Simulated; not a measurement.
# Rb2Pa2F12, PBE: a self-consistent calculation at fixed positions

Program: an electronic-structure code (development build), plane waves with its own PAW datasets. The cell matches entry 1008938 of the Crystallography Open Database, at 1.030 times its volume per atom.

## Input

Lengths are in Å, energies in eV and positions fractional. Keys for the starting density, mixing and convergence are left out.

```yaml
crystal:
  lattice:
    - [4.063341, 6.071055, 0.0]
    - [4.063341, -6.071055, 0.0]
    - [0.0, 0.0, -5.917878]
  atoms:
    - { symbol: Rb, position: [0.25, 0.75, 0.5468] }
    - { symbol: Rb, position: [0.75, 0.25, 0.4532] }
    - { symbol: Pa, position: [0.5, 0.0, 0.0] }
    - { symbol: Pa, position: [0.0, 0.5, 0.0] }
    - { symbol: F, position: [0.4294, 0.5706, 0.8541] }
    - { symbol: F, position: [0.0706, 0.9294, 0.8541] }
    - { symbol: F, position: [0.5706, 0.4294, 0.1459] }
    - { symbol: F, position: [0.9294, 0.0706, 0.1459] }
    - { symbol: F, position: [0.6855, 0.9263, 0.7524] }
    - { symbol: F, position: [0.8145, 0.5737, 0.7524] }
    - { symbol: F, position: [0.9263, 0.6855, 0.2476] }
    - { symbol: F, position: [0.5737, 0.8145, 0.2476] }
    - { symbol: F, position: [0.3145, 0.0737, 0.2476] }
    - { symbol: F, position: [0.1855, 0.4263, 0.2476] }
    - { symbol: F, position: [0.0737, 0.3145, 0.7524] }
    - { symbol: F, position: [0.4263, 0.1855, 0.7524] }
kpoints:
  mp_grid: { grid: [3, 3, 3], shift: [0.0, 0.0, 0.0] }
magnetization:
  spin_polarized: false
scf:
  occupations: { method: fermi_dirac }
  lower_state_search: "off"
hamiltonian:
  pseudopotentials: { kind: paw }
  xc: pbe
basis:
  ecutwfc: 420
```

## Result

- Free energy: -43538.5653 eV per cell, -2721.1603 eV per atom (its zero depends on the PAW datasets)
- Energy extrapolated to zero smearing: -43538.4986 eV per cell
- Valence electrons: 128
- k-points at the start of the run: 8
- Spin: not polarised

Electrons near each atom are the smooth valence density's integral over a sphere (radii in Å: Rb 1.40, Pa 1.40, F 0.96). The spheres may overlap, only waves up to 11 Å⁻¹ are summed, and the values aren't ionic charges.

| Atom | Electrons |
|---|---|
| Rb 1 | 7.50 |
| Rb 2 | 7.50 |
| Pa 3 | 9.61 |
| Pa 4 | 9.61 |
| F 5 | 6.53 |
| F 6 | 6.53 |
| F 7 | 6.53 |
| F 8 | 6.53 |
| F 9 | 6.63 |
| F 10 | 6.63 |
| F 11 | 6.63 |
| F 12 | 6.63 |
| F 13 | 6.63 |
| F 14 | 6.63 |
| F 15 | 6.63 |
| F 16 | 6.63 |

Long-wave Fourier components of the smooth valence density, as the integral over the cell of the density times exp(-iG·r), in electrons:

| h k l | d, Å | Re | Im |
|---|---|---|---|
| 1 -1 0 | 6.071 | -12.5 | 0.00 |
| 0 0 1 | 5.918 | 22.3 | 0.00 |
| 0 1 1 | 4.451 | -0.32 | 0.00 |
| 0 1 -1 | 4.451 | 0.32 | 0.00 |
| 1 0 1 | 4.451 | 0.32 | 0.00 |
| 1 0 -1 | 4.451 | -0.32 | 0.00 |
| 1 -1 1 | 4.238 | 6.44 | 0.00 |
| 1 -1 -1 | 4.238 | 6.44 | 0.00 |
| 1 1 0 | 4.063 | -15.4 | 0.00 |
| 0 2 0 | 3.377 | 14.4 | 0.00 |
| 2 0 0 | 3.377 | 14.4 | 0.00 |
| 1 1 1 | 3.350 | -6.70 | 0.00 |
| 1 1 -1 | 3.350 | -6.70 | 0.00 |
| 1 -2 1 | 3.090 | 3.11 | 0.00 |

This state isn't known to be the ground state.
